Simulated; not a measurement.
# PbGeS4Li2, a composed functional: a self-consistent calculation at fixed positions

Program: an electronic-structure code (development build), plane waves with its own PAW datasets. The cell is a slab in vacuum. It was generated, and needn't be a real material.

## Input

Lengths are in Å, energies in eV and positions fractional. Keys for the starting density, mixing and convergence are left out.

```yaml
crystal:
  lattice:
    - [6.032778, 0.0, 0.0]
    - [-2.387241, 5.551486, 0.0]
    - [0.0, 0.0, 20.95803698]
  atoms:
    - { symbol: Pb, position: [0.135021, 0.839168, 0.47004043] }
    - { symbol: Ge, position: [0.837914, 0.123494, 0.58910013] }
    - { symbol: S, position: [0.473905, 0.093565, 0.57780093] }
    - { symbol: S, position: [0.055842, 0.316614, 0.49609477] }
    - { symbol: S, position: [0.611731, 0.750743, 0.43536187] }
    - { symbol: S, position: [0.841345, 0.732591, 0.59442767] }
    - { symbol: Li, position: [0.513019, 0.488107, 0.52560344] }
    - { symbol: Li, position: [0.796487, 0.21342, 0.40557234] }
kpoints:
  mp_grid: { grid: [3, 3, 1], shift: [0.0, 0.0, 0.0] }
magnetization:
  spin_polarized: false
scf:
  occupations: { method: fermi_dirac, width: 0.0133 }
  lower_state_search: "off"
hamiltonian:
  pseudopotentials: { kind: paw }
  xc: { exchange: rpw86, correlation: lda }
efield:
  axis: 3
  dipole_correction: true
  amplitude: -0.102
basis:
  ecutwfc: 420
```

## Result

- Free energy: -20604.2917 eV per cell, -2575.5365 eV per atom (its zero depends on the PAW datasets)
- Energy extrapolated to zero smearing: -20604.2917 eV per cell
- Valence electrons: 58
- k-points at the start of the run: 5
- Spin: not polarised

Electrons near each atom are the smooth valence density's integral over a sphere (radii in Å: Pb 1.40, Ge 1.40, S 1.32, Li 1.40). The spheres may overlap, only waves up to 11 Å⁻¹ are summed, and the values aren't ionic charges.

| Atom | Electrons |
|---|---|
| Pb 1 | 11.79 |
| Ge 2 | 12.94 |
| S 3 | 5.33 |
| S 4 | 5.31 |
| S 5 | 5.18 |
| S 6 | 5.18 |
| Li 7 | 2.77 |
| Li 8 | 2.44 |

Long-wave Fourier components of the smooth valence density, as its integral over the cell times exp(-iG·r), in electrons:

| h k l | d, Å | Re | Im |
|---|---|---|---|
| 0 0 1 | 20.958 | -52.0 | 7.30 |
| 0 0 2 | 10.479 | 36.5 | -11.1 |
| 0 0 3 | 6.986 | -17.1 | 9.77 |
| 0 1 0 | 5.551 | 14.2 | 1.43 |
| 1 0 0 | 5.542 | 10.4 | 9.13 |
| 0 1 1 | 5.366 | -6.77 | 2.54 |
| 0 1 -1 | 5.366 | -17.8 | -6.22 |
| 1 0 1 | 5.358 | -16.0 | -4.58 |
| 1 0 -1 | 5.358 | -3.24 | -8.32 |
| 0 0 4 | 5.239 | 0.15 | -3.91 |
| 1 -1 0 | 5.043 | -2.25 | 4.24 |
| 0 1 2 | 4.906 | -2.89 | -3.99 |
| 0 1 -2 | 4.906 | 16.9 | 9.97 |
| 1 -1 1 | 4.903 | -0.60 | -3.33 |

This state isn't known to be the ground state.
